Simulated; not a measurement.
# Bi4Cl8Cu4S5, a composed functional: a self-consistent calculation at fixed positions

Program: an electronic-structure code (development build), plane waves with its own PAW datasets. The cell is a crystal's, with a point defect. It was generated, and needn't be a real material.

## Input

Lengths are in Å, energies in eV and positions fractional. Keys for the starting density, mixing and convergence are left out.

```yaml
crystal:
  lattice:
    - [8.140828, 0.054616, 0.013492]
    - [1.991221, -6.622521, -0.014188]
    - [-0.014612, -0.023615, -8.901496]
  atoms:
    - { symbol: Bi, position: [0.147326, 0.40026, 0.729862] }
    - { symbol: Bi, position: [0.639718, 0.381987, 0.747638] }
    - { symbol: Bi, position: [0.356689, 0.597375, 0.249968] }
    - { symbol: Bi, position: [0.854599, 0.602852, 0.251836] }
    - { symbol: Cl, position: [0.178468, 0.313917, 0.439881] }
    - { symbol: Cl, position: [0.703906, 0.308308, 0.446194] }
    - { symbol: Cl, position: [0.32448, 0.693764, 0.943391] }
    - { symbol: Cl, position: [0.828264, 0.694407, 0.93701] }
    - { symbol: Cl, position: [0.322902, 0.72043, 0.552974] }
    - { symbol: Cl, position: [0.837229, 0.691261, 0.58343] }
    - { symbol: Cl, position: [0.162287, 0.29743, 0.061414] }
    - { symbol: Cl, position: [0.67462, 0.292646, 0.065657] }
    - { symbol: Cu, position: [0.013253, 0.004747, 0.508666] }
    - { symbol: Cu, position: [0.50134, 0.008771, 0.511864] }
    - { symbol: Cu, position: [0.004105, 0.989185, 0.00817] }
    - { symbol: Cu, position: [0.48713, 0.0153, 0.006211] }
    - { symbol: S, position: [0.486238, 0.137449, 0.758146] }
    - { symbol: S, position: [0.956864, 0.13715, 0.761856] }
    - { symbol: S, position: [0.030299, 0.871426, 0.249024] }
    - { symbol: S, position: [0.527832, 0.877758, 0.248223] }
    - { symbol: S, position: [0.970303, 0.203746, 0.230923] }
kpoints:
  mp_grid: { grid: [3, 3, 2], shift: [0.5, 0.0, 0.0] }
magnetization:
  spin_polarized: false
scf:
  occupations: { method: fermi_dirac, width: 0.0159 }
  lower_state_search: "off"
hamiltonian:
  pseudopotentials: { kind: paw }
  xc:
    exchange: { pbe: { weight: 1.0, kappa: 1.152, mu: 0.1502 } }
    correlation: pbe
basis:
  ecutwfc: 420
```

## Result

- Free energy: -88476.9092 eV per cell, -4213.1862 eV per atom (its zero depends on the PAW datasets)
- Energy extrapolated to zero smearing: -88476.9052 eV per cell
- Valence electrons: 222
- k-points at the start of the run: 10
- Spin: not polarised

Electrons near each atom are the smooth valence density's integral over a sphere (radii in Å: Bi 1.40, Cl 1.28, Cu 1.40, S 1.32). The spheres may overlap, only waves up to 11 Å⁻¹ are summed, and the values aren't ionic charges.

| Atom | Electrons |
|---|---|
| Bi 1 | 12.54 |
| Bi 2 | 12.72 |
| Bi 3 | 12.55 |
| Bi 4 | 12.62 |
| Cl 5 | 6.19 |
| Cl 6 | 6.16 |
| Cl 7 | 6.14 |
| Cl 8 | 6.14 |
| Cl 9 | 6.14 |
| Cl 10 | 6.14 |
| Cl 11 | 6.16 |
| Cl 12 | 6.16 |
| Cu 13 | 18.14 |
| Cu 14 | 18.15 |
| Cu 15 | 18.36 |
| Cu 16 | 18.24 |
| S 17 | 5.43 |
| S 18 | 5.29 |
| S 19 | 5.44 |
| S 20 | 5.25 |
| S 21 | 5.38 |

Long-wave Fourier components of the smooth valence density, as its integral over the cell times exp(-iG·r), in electrons:

| h k l | d, Å | Re | Im |
|---|---|---|---|
| 0 0 1 | 8.901 | -0.44 | -4.26 |
| 1 0 0 | 7.812 | 6.30 | -1.31 |
| 0 1 0 | 6.636 | 30.5 | -8.23 |
| 1 1 0 | 5.951 | 2.90 | -2.55 |
| 1 0 -1 | 5.885 | -0.18 | 6.28 |
| 1 0 1 | 5.858 | -1.27 | -4.48 |
| 0 1 1 | 5.334 | 23.6 | 0.50 |
| 0 1 -1 | 5.307 | -19.3 | 1.16 |
| 1 1 1 | 4.950 | -4.85 | -0.47 |
| 1 1 -1 | 4.945 | 7.71 | 4.53 |
| 1 -1 0 | 4.474 | -2.68 | -1.88 |
| 0 0 2 | 4.451 | 32.4 | -11.3 |
| 1 -1 -1 | 4.007 | -3.19 | -1.08 |
| 1 -1 1 | 3.987 | 6.21 | -4.60 |

This state isn't known to be the ground state.
